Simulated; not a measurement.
# CuCa7S8, PBE +U: a self-consistent calculation at fixed positions

Program: an electronic-structure code (development build), plane waves with its own PAW datasets. The cell is a crystal's, with a point defect. It was generated, and needn't be a real material.

## Input

Lengths are in Å, energies in eV and positions fractional. Keys for the starting density, mixing and convergence are left out.

```yaml
crystal:
  lattice:
    - [0.0, 5.72633413, 5.72633413]
    - [5.72633413, 0.0, 5.72633413]
    - [5.72633413, 5.72633413, 0.0]
  atoms:
    - { symbol: Cu, position: [0.0, 0.0, 0.0], spin: 1.0 }
    - { symbol: Ca, position: [0.0, 0.0, 0.5] }
    - { symbol: Ca, position: [0.0, 0.5, 0.0] }
    - { symbol: Ca, position: [0.0, 0.5, 0.5] }
    - { symbol: Ca, position: [0.5, 0.0, 0.0] }
    - { symbol: Ca, position: [0.5, 0.0, 0.5] }
    - { symbol: Ca, position: [0.5, 0.5, 0.0] }
    - { symbol: Ca, position: [0.5, 0.5, 0.5] }
    - { symbol: S, position: [0.25, 0.25, 0.25] }
    - { symbol: S, position: [0.25, 0.25, 0.75] }
    - { symbol: S, position: [0.25, 0.75, 0.25] }
    - { symbol: S, position: [0.25, 0.75, 0.75] }
    - { symbol: S, position: [0.75, 0.25, 0.25] }
    - { symbol: S, position: [0.75, 0.25, 0.75] }
    - { symbol: S, position: [0.75, 0.75, 0.25] }
    - { symbol: S, position: [0.75, 0.75, 0.75] }
kpoints:
  mp_grid: { grid: [3, 3, 3], shift: [0.0, 0.0, 0.0] }
magnetization:
  spin_polarized: true
scf:
  occupations: { method: fermi_dirac, width: 0.0217 }
hamiltonian:
  pseudopotentials: { kind: paw }
  xc: pbe
  hubbard:
    projectors: all-electron-ortho-atomic
    sites: [{ species: Cu, l: d, u_eff: 2.41 }]
basis:
  ecutwfc: 420
```

## Result

- Free energy: -26588.2109 eV per cell, -1661.7632 eV per atom (its zero depends on the PAW datasets)
- Energy extrapolated to zero smearing: -26588.2071 eV per cell
- Valence electrons: 137
- k-points at the start of the run: 4
- Spin: collinear
- Total spin moment of the cell: about 1.0 μB

Electrons near each atom are the smooth valence density's integral over a sphere (radii in Å: Cu 1.40, Ca 1.40, S 1.32). The spheres may overlap, only waves up to 11 Å⁻¹ are summed, and the values aren't ionic charges. The spin moments are the program's own, from other spheres that don't overlap.

| Atom | Electrons | Spin moment, μB |
|---|---|---|
| Cu 1 | 17.87 | 0.24 |
| Ca 2 | 8.44 | 0.00 |
| Ca 3 | 8.44 | 0.00 |
| Ca 4 | 8.44 | 0.00 |
| Ca 5 | 8.44 | 0.00 |
| Ca 6 | 8.44 | 0.00 |
| Ca 7 | 8.44 | 0.00 |
| Ca 8 | 8.43 | 0.01 |
| S 9 | 5.39 | 0.01 |
| S 10 | 5.31 | 0.10 |
| S 11 | 5.31 | 0.10 |
| S 12 | 5.31 | 0.10 |
| S 13 | 5.31 | 0.10 |
| S 14 | 5.31 | 0.10 |
| S 15 | 5.31 | 0.10 |
| S 16 | 5.39 | 0.01 |

Eigenvalues of the Hubbard occupation matrices (spin up; spin down):

- Cu 1 3d: 1.00 1.00 1.00 1.00 1.00; 0.89 0.89 1.00 1.00 1.00

Long-wave Fourier components of the smooth valence density, as its integral over the cell times exp(-iG·r), in electrons:

| h k l | d, Å | Re | Im |
|---|---|---|---|
| 0 0 1 | 6.612 | 9.29 | 0.00 |
| 0 1 0 | 6.612 | 9.29 | 0.00 |
| 1 0 0 | 6.612 | 9.29 | 0.00 |
| 1 1 1 | 6.612 | 9.29 | 0.00 |
| 0 1 1 | 5.726 | 9.26 | 0.00 |
| 1 0 1 | 5.726 | 9.26 | 0.00 |
| 1 1 0 | 5.726 | 9.26 | 0.00 |
| 0 1 -1 | 4.049 | 9.28 | 0.00 |
| 1 0 -1 | 4.049 | 9.28 | 0.00 |
| 1 1 2 | 4.049 | 9.28 | 0.00 |
| 1 2 1 | 4.049 | 9.28 | 0.00 |
| 1 -1 0 | 4.049 | 9.28 | 0.00 |
| 2 1 1 | 4.049 | 9.28 | 0.00 |
| 0 1 2 | 3.453 | 9.14 | 0.00 |

This state isn't known to be the ground state.
